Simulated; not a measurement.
# V3Tm, a composed functional: a self-consistent calculation at fixed positions

Program: an electronic-structure code (development build), plane waves with its own PAW datasets. The cell is a known structure type with other elements put in, at an estimated volume. It was generated, and needn't be a real material.

## Input

Lengths are in Å, energies in eV and positions fractional. Keys for the starting density, mixing and convergence are left out.

```yaml
crystal:
  lattice:
    - [3.99392152, 0.0, 0.0]
    - [0.0, 3.99392152, 0.0]
    - [0.0, 0.0, 3.99392152]
  atoms:
    - { symbol: V, position: [0.0, 0.5, 0.5] }
    - { symbol: V, position: [0.5, 0.0, 0.5] }
    - { symbol: V, position: [0.5, 0.5, 0.0] }
    - { symbol: Tm, position: [0.0, 0.0, 0.0] }
kpoints:
  mp_grid: { grid: [5, 5, 5], shift: [0.5, 0.5, 0.5] }
magnetization:
  spin_polarized: false
scf:
  occupations: { method: fermi_dirac }
  lower_state_search: "off"
hamiltonian:
  pseudopotentials: { kind: paw }
  xc: { exchange: { rpw86: 0.29, pbe: 0.71 }, correlation: lda }
basis:
  ecutwfc: 420
```

## Result

- Free energy: -21837.4914 eV per cell, -5459.3728 eV per atom (its zero depends on the PAW datasets)
- Energy extrapolated to zero smearing: -21837.3013 eV per cell
- Valence electrons: 62
- k-points at the start of the run: 10
- Spin: not polarised

Electrons near each atom are the smooth valence density's integral over a sphere (radii in Å: V 1.40, Tm 1.40). The spheres may overlap, only waves up to 11 Å⁻¹ are summed, and the values aren't ionic charges.

| Atom | Electrons |
|---|---|
| V 1 | 12.28 |
| V 2 | 12.28 |
| V 3 | 12.28 |
| Tm 4 | 21.34 |

Long-wave Fourier components of the smooth valence density, as its integral over the cell times exp(-iG·r), in electrons:

| h k l | d, Å | Re | Im |
|---|---|---|---|
| 0 0 1 | 3.994 | 8.23 | 0.00 |
| 0 1 0 | 3.994 | 8.23 | 0.00 |
| 1 0 0 | 3.994 | 8.23 | 0.00 |
| 0 1 1 | 2.824 | 7.23 | 0.00 |
| 0 1 -1 | 2.824 | 7.23 | 0.00 |
| 1 0 1 | 2.824 | 7.23 | 0.00 |
| 1 0 -1 | 2.824 | 7.23 | 0.00 |
| 1 1 0 | 2.824 | 7.23 | 0.00 |
| 1 -1 0 | 2.824 | 7.23 | 0.00 |
| 1 1 1 | 2.306 | 33.1 | 0.00 |
| 1 1 -1 | 2.306 | 33.1 | 0.00 |
| 1 -1 1 | 2.306 | 33.1 | 0.00 |
| 1 -1 -1 | 2.306 | 33.1 | 0.00 |
| 0 0 2 | 1.997 | 28.6 | 0.00 |

This state isn't known to be the ground state.
